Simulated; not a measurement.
# In6Tb2, PBE: a self-consistent calculation at fixed positions

Program: an electronic-structure code (development build), plane waves with its own PAW datasets. The cell matches entry 2310952 of the Crystallography Open Database, at 0.970 times its volume per atom.

## Input

Lengths are in Å, energies in eV and positions fractional. Keys for the starting density, mixing and convergence are left out.

```yaml
crystal:
  lattice:
    - [4.54325265, 4.54325265, 0.0]
    - [4.54325265, -4.54325265, 0.0]
    - [0.0, 0.0, 4.54325265]
  atoms:
    - { symbol: In, position: [0.25, 0.75, 0.5] }
    - { symbol: In, position: [0.75, 0.25, 0.5] }
    - { symbol: In, position: [0.25, 0.25, 0.5] }
    - { symbol: In, position: [0.75, 0.75, 0.5] }
    - { symbol: In, position: [0.0, 0.5, 0.0] }
    - { symbol: In, position: [0.5, 0.0, 0.0] }
    - { symbol: Tb, position: [0.0, 0.0, 0.0], spin: 6.0 }
    - { symbol: Tb, position: [0.5, 0.5, 0.0], spin: -6.0 }
kpoints:
  mp_grid: { grid: [3, 3, 4], shift: [0.5, 0.5, 0.5] }
magnetization:
  spin_polarized: true
scf:
  occupations: { method: fermi_dirac, width: 0.0274 }
hamiltonian:
  pseudopotentials: { kind: paw }
  xc: pbe
basis:
  ecutwfc: 420
```

## Result

- Free energy: -53477.7794 eV per cell, -6684.7224 eV per atom (its zero depends on the PAW datasets)
- Energy extrapolated to zero smearing: -53477.7677 eV per cell
- Valence electrons: 116
- k-points at the start of the run: 18 (the crystal's symmetry wasn't imposed)
- Spin: collinear
- Total spin moment of the cell: about 0.0 μB

Electrons near each atom are the smooth valence density's integral over a sphere (radii in Å: In 1.40, Tb 1.40). The spheres may overlap, only waves up to 11 Å⁻¹ are summed, and the values aren't ionic charges. The spin moments are the program's own, from other spheres that don't overlap.

| Atom | Electrons | Spin moment, μB |
|---|---|---|
| In 1 | 11.53 | 0.00 |
| In 2 | 11.53 | 0.00 |
| In 3 | 11.53 | 0.00 |
| In 4 | 11.53 | 0.00 |
| In 5 | 11.53 | 0.00 |
| In 6 | 11.53 | 0.00 |
| Tb 7 | 16.84 | 5.88 |
| Tb 8 | 16.84 | -5.88 |

Long-wave Fourier components of the smooth valence density, as its integral over the cell times exp(-iG·r), in electrons:

| h k l | d, Å | Re | Im |
|---|---|---|---|
| 0 0 1 | 4.543 | 9.71 | 0.00 |
| 1 1 0 | 4.543 | 9.71 | 0.00 |
| 1 -1 0 | 4.543 | 9.72 | 0.00 |
| 0 2 0 | 3.213 | 8.10 | 0.00 |
| 1 1 1 | 3.213 | 8.09 | 0.00 |
| 1 1 -1 | 3.213 | 8.09 | 0.00 |
| 1 -1 1 | 3.213 | 8.10 | 0.00 |
| 1 -1 -1 | 3.213 | 8.10 | 0.00 |
| 2 0 0 | 3.213 | 8.10 | 0.00 |
| 0 2 1 | 2.623 | 60.2 | 0.00 |
| 0 2 -1 | 2.623 | 60.2 | 0.00 |
| 2 0 1 | 2.623 | 60.2 | 0.00 |
| 2 0 -1 | 2.623 | 60.2 | 0.00 |
| 0 0 2 | 2.272 | 51.4 | 0.00 |

This state isn't known to be the ground state. An open f shell has many self-consistent states, and a run often ends in a higher one.
